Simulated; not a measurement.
# Ge2Lu2Ag2, PBE: a self-consistent calculation at fixed positions

Program: an electronic-structure code (development build), plane waves with its own PAW datasets. The cell is a known structure type with other elements put in, then strained and with its atoms displaced. It was generated, and needn't be a real material.

## Input

Lengths are in Å, energies in eV and positions fractional. Keys for the starting density, mixing and convergence are left out.

```yaml
crystal:
  lattice:
    - [4.450718, 0.028888, -0.222408]
    - [-2.200342, 3.817593, 0.216498]
    - [-0.361431, 0.197581, 7.105137]
  atoms:
    - { symbol: Ge, position: [0.360289, 0.697149, 0.292833] }
    - { symbol: Ge, position: [0.67887, 0.328415, 0.790329] }
    - { symbol: Lu, position: [0.975748, 0.005546, 0.999524] }
    - { symbol: Lu, position: [0.00047, 0.003372, 0.492031] }
    - { symbol: Ag, position: [0.327245, 0.643868, 0.711373] }
    - { symbol: Ag, position: [0.648657, 0.330395, 0.197173] }
kpoints:
  mp_grid: { grid: [5, 5, 3], shift: [0.5, 0.0, 0.5] }
magnetization:
  spin_polarized: false
scf:
  occupations: { method: fermi_dirac }
  lower_state_search: "off"
hamiltonian:
  pseudopotentials: { kind: paw }
  xc: pbe
basis:
  ecutwfc: 420
```

## Result

- Free energy: -53238.5845 eV per cell, -8873.0974 eV per atom (its zero depends on the PAW datasets)
- Energy extrapolated to zero smearing: -53238.5646 eV per cell
- Valence electrons: 116
- k-points at the start of the run: 38
- Spin: not polarised

Electrons near each atom are the smooth valence density's integral over a sphere (radii in Å: Ge 1.40, Lu 1.40, Ag 1.40). The spheres may overlap, only waves up to 11 Å⁻¹ are summed, and the values aren't ionic charges.

| Atom | Electrons |
|---|---|
| Ge 1 | 13.10 |
| Ge 2 | 13.12 |
| Lu 3 | 22.93 |
| Lu 4 | 22.85 |
| Ag 5 | 18.28 |
| Ag 6 | 18.29 |

Long-wave Fourier components of the smooth valence density, as the integral over the cell of the density times exp(-iG·r), in electrons:

| h k l | d, Å | Re | Im |
|---|---|---|---|
| 0 0 1 | 7.070 | 1.34 | -0.58 |
| 1 0 0 | 3.865 | 11.3 | 3.19 |
| 0 1 0 | 3.827 | 13.9 | -1.69 |
| 1 -1 0 | 3.808 | 14.2 | 4.58 |
| 0 0 2 | 3.535 | -4.47 | -2.59 |
| 1 -1 -1 | 3.526 | 6.51 | -6.98 |
| 1 0 -1 | 3.480 | -6.16 | 11.3 |
| 0 1 1 | 3.448 | -3.94 | -16.1 |
| 1 0 1 | 3.309 | 4.66 | 16.3 |
| 0 1 -1 | 3.289 | 2.94 | -7.25 |
| 1 -1 1 | 3.202 | -7.85 | -9.76 |
| 1 -1 -2 | 2.753 | 51.2 | 0.15 |
| 1 0 -2 | 2.690 | 49.8 | -0.59 |
| 0 1 2 | 2.673 | 46.2 | 3.51 |

This state isn't known to be the ground state.
